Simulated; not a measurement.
# Ca2Te2, HSE06: a self-consistent calculation at fixed positions

Program: an electronic-structure code (development build), plane waves with its own PAW datasets. The cell is strained, with displaced atoms. It was generated, and needn't be a real material.

## Input

Lengths are in Å, energies in eV and positions fractional. Keys for the starting density, mixing and convergence are left out.

```yaml
crystal:
  lattice:
    - [-3.203813, -0.02493, 3.193542]
    - [3.257049, 0.185712, 3.246778]
    - [0.210642, 6.183606, 0.160782]
  atoms:
    - { symbol: Ca, position: [0.016511, 0.983092, 0.998495] }
    - { symbol: Ca, position: [0.503256, 0.555615, 0.449504] }
    - { symbol: Te, position: [0.015538, 0.017245, 0.50213] }
    - { symbol: Te, position: [0.500018, 0.478841, 0.994745] }
kpoints:
  mp_grid: { grid: [3, 3, 2], shift: [0, 0, 0] }
magnetization:
  spin_polarized: false
scf:
  occupations: { method: fermi_dirac }
hamiltonian:
  pseudopotentials: { kind: paw }
  xc: hse06
basis:
  ecutwfc: 420
```

## Result

The hybrid ran on the mesh above. Its free energy and density were then corrected to a 4×4×3 mesh, by adding the change that a PBE run showed between the two meshes.

- Free energy: -17610.9607 eV per cell, -4402.7402 eV per atom (its zero depends on the PAW datasets)
- Valence electrons: 52
- k-points at the start of the run: 10
- Spin: not polarised

Electrons near each atom are the smooth valence density's integral over a sphere (radii in Å: Ca 1.40, Te 1.40). The spheres may overlap, only waves up to 11 Å⁻¹ are summed, and the values aren't ionic charges.

| Atom | Electrons |
|---|---|
| Ca 1 | 8.36 |
| Ca 2 | 8.39 |
| Te 3 | 14.26 |
| Te 4 | 14.28 |

Long-wave Fourier components of the smooth valence density, as the integral over the cell of the density times exp(-iG·r), in electrons:

| h k l | d, Å | Re | Im |
|---|---|---|---|
| 0 0 1 | 6.168 | 0.40 | -1.86 |
| 0 1 0 | 4.587 | 0.43 | 0.27 |
| 1 0 0 | 4.523 | -0.10 | -1.84 |
| 0 1 1 | 3.836 | -9.42 | 0.06 |
| 1 0 -1 | 3.667 | -9.62 | -1.59 |
| 1 0 1 | 3.628 | -9.42 | 2.14 |
| 0 1 -1 | 3.543 | -10.3 | -3.38 |
| 1 -1 0 | 3.225 | 31.3 | -0.55 |
| 1 1 0 | 3.217 | 31.1 | -2.84 |
| 0 0 2 | 3.084 | 29.5 | 3.84 |
| 1 -1 -1 | 2.938 | -0.24 | -2.96 |
| 1 1 1 | 2.913 | 0.10 | 3.80 |
| 1 1 -1 | 2.795 | 1.32 | 5.89 |
| 1 -1 1 | 2.783 | 0.92 | -5.08 |

This state isn't known to be the ground state.
